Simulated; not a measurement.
# Hg2Pd2Ge2, HSE06: a self-consistent calculation at fixed positions

Program: an electronic-structure code (development build), plane waves with its own PAW datasets. The cell is a known structure type with other elements put in, at an estimated volume. It was generated, and needn't be a real material.

## Input

Lengths are in Å, energies in eV and positions fractional. Keys for the starting density, mixing and convergence are left out.

```yaml
crystal:
  lattice:
    - [4.254616, 0.0, 0.0]
    - [-2.127308, 3.684609, 0.0]
    - [0.0, 0.0, 8.506606]
  atoms:
    - { symbol: Hg, position: [0.3333, 0.6667, 0.25] }
    - { symbol: Hg, position: [0.6666, 0.3333, 0.75] }
    - { symbol: Pd, position: [0.0, 0.0, 0.0] }
    - { symbol: Pd, position: [0.0, 0.0, 0.5] }
    - { symbol: Ge, position: [0.3333, 0.6667, 0.75] }
    - { symbol: Ge, position: [0.6666, 0.3333, 0.25] }
kpoints:
  mp_grid: { grid: [3, 3, 1], shift: [0, 0, 0] }
magnetization:
  spin_polarized: false
scf:
  occupations: { method: fermi_dirac, width: 0.0187 }
hamiltonian:
  pseudopotentials: { kind: paw }
  xc: hse06
basis:
  ecutwfc: 420
```

## Result

The hybrid ran on the mesh above. Its free energy and density were then corrected to a 5×5×2 mesh, by adding the change that a PBE run showed between the two meshes.

- Free energy: -50172.9885 eV per cell, -8362.1648 eV per atom (its zero depends on the PAW datasets)
- Valence electrons: 104
- k-points at the start of the run: 4
- Spin: not polarised

Electrons near each atom are the smooth valence density's integral over a sphere (radii in Å: Hg 1.40, Pd 1.40, Ge 1.40). The spheres may overlap, only waves up to 11 Å⁻¹ are summed, and the values aren't ionic charges.

| Atom | Electrons |
|---|---|
| Hg 1 | 18.84 |
| Hg 2 | 18.84 |
| Pd 3 | 16.98 |
| Pd 4 | 16.98 |
| Ge 5 | 12.95 |
| Ge 6 | 12.95 |

Long-wave Fourier components of the smooth valence density, as its integral over the cell times exp(-iG·r), in electrons:

| h k l | d, Å | Re | Im |
|---|---|---|---|
| 0 0 2 | 4.253 | -24.9 | 0.00 |
| 0 1 0 | 3.685 | 1.84 | 0.00 |
| 1 0 0 | 3.685 | 1.74 | -0.01 |
| 1 -1 0 | 3.685 | 1.74 | -0.01 |
| 0 1 1 | 3.381 | 5.93 | 0.00 |
| 0 1 -1 | 3.381 | -5.93 | 0.00 |
| 1 0 1 | 3.381 | -5.95 | 0.00 |
| 1 0 -1 | 3.381 | 5.95 | 0.00 |
| 1 -1 1 | 3.381 | 5.95 | 0.00 |
| 1 -1 -1 | 3.381 | -5.95 | 0.00 |
| 0 1 2 | 2.785 | 42.9 | 0.00 |
| 0 1 -2 | 2.785 | 42.9 | 0.00 |
| 1 0 2 | 2.785 | 42.8 | 0.01 |
| 1 0 -2 | 2.785 | 42.8 | 0.01 |

This state isn't known to be the ground state.
